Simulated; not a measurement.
# O3CoTb, PBE: a self-consistent calculation at fixed positions

Program: an electronic-structure code (development build), plane waves with its own PAW datasets. The cell is a known structure type with other elements put in, then strained and with its atoms displaced. It was generated, and needn't be a real material.

## Input

Lengths are in Å, energies in eV and positions fractional. Keys for the starting density, mixing and convergence are left out.

```yaml
crystal:
  lattice:
    - [3.906998, -0.007941, -0.016016]
    - [-0.007941, 3.697233, 0.002075]
    - [-0.016016, 0.002075, 3.611307]
  atoms:
    - { symbol: O, position: [0.477287, 0.451246, 0.974552] }
    - { symbol: O, position: [0.957279, 0.517645, 0.52349] }
    - { symbol: O, position: [0.499949, 0.008959, 0.466931] }
    - { symbol: Co, position: [0.528467, 0.513449, 0.498427] }
    - { symbol: Tb, position: [0.016317, 0.042114, 0.038418] }
kpoints:
  mp_grid: { grid: [5, 5, 5], shift: [0.5, 0.0, 0.5] }
magnetization:
  spin_polarized: false
scf:
  occupations: { method: fermi_dirac }
  lower_state_search: "off"
hamiltonian:
  pseudopotentials: { kind: paw }
  xc: pbe
basis:
  ecutwfc: 420
```

## Result

- Free energy: -16768.9543 eV per cell, -3353.7909 eV per atom (its zero depends on the PAW datasets)
- Energy extrapolated to zero smearing: -16768.5617 eV per cell
- Valence electrons: 54
- k-points at the start of the run: 63
- Spin: not polarised

Electrons near each atom are the smooth valence density's integral over a sphere (radii in Å: O 0.95, Co 1.39, Tb 1.40). The spheres may overlap, only waves up to 11 Å⁻¹ are summed, and the values aren't ionic charges.

| Atom | Electrons |
|---|---|
| O 1 | 5.76 |
| O 2 | 5.77 |
| O 3 | 5.73 |
| Co 4 | 18.76 |
| Tb 5 | 16.81 |

Long-wave Fourier components of the smooth valence density, as the integral over the cell of the density times exp(-iG·r), in electrons:

| h k l | d, Å | Re | Im |
|---|---|---|---|
| 1 0 0 | 3.907 | -5.21 | 1.68 |
| 0 1 0 | 3.697 | -5.38 | -3.59 |
| 0 0 1 | 3.611 | -5.53 | -2.81 |
| 1 -1 0 | 2.691 | 18.3 | -1.86 |
| 1 1 0 | 2.680 | 16.7 | -5.51 |
| 1 0 -1 | 2.663 | 18.0 | -3.21 |
| 1 0 1 | 2.641 | 17.3 | -6.39 |
| 0 1 1 | 2.585 | 16.7 | -9.33 |
| 0 1 -1 | 2.582 | 17.8 | -0.71 |
| 1 -1 -1 | 2.165 | 7.10 | 4.54 |
| 1 1 -1 | 2.157 | 8.22 | 2.82 |
| 1 -1 1 | 2.151 | 8.09 | 1.85 |
| 1 1 1 | 2.147 | 6.43 | 0.22 |
| 2 0 0 | 1.953 | 24.3 | -2.46 |

This state isn't known to be the ground state. Spin polarisation was switched off, and a magnetic state may lie much lower.
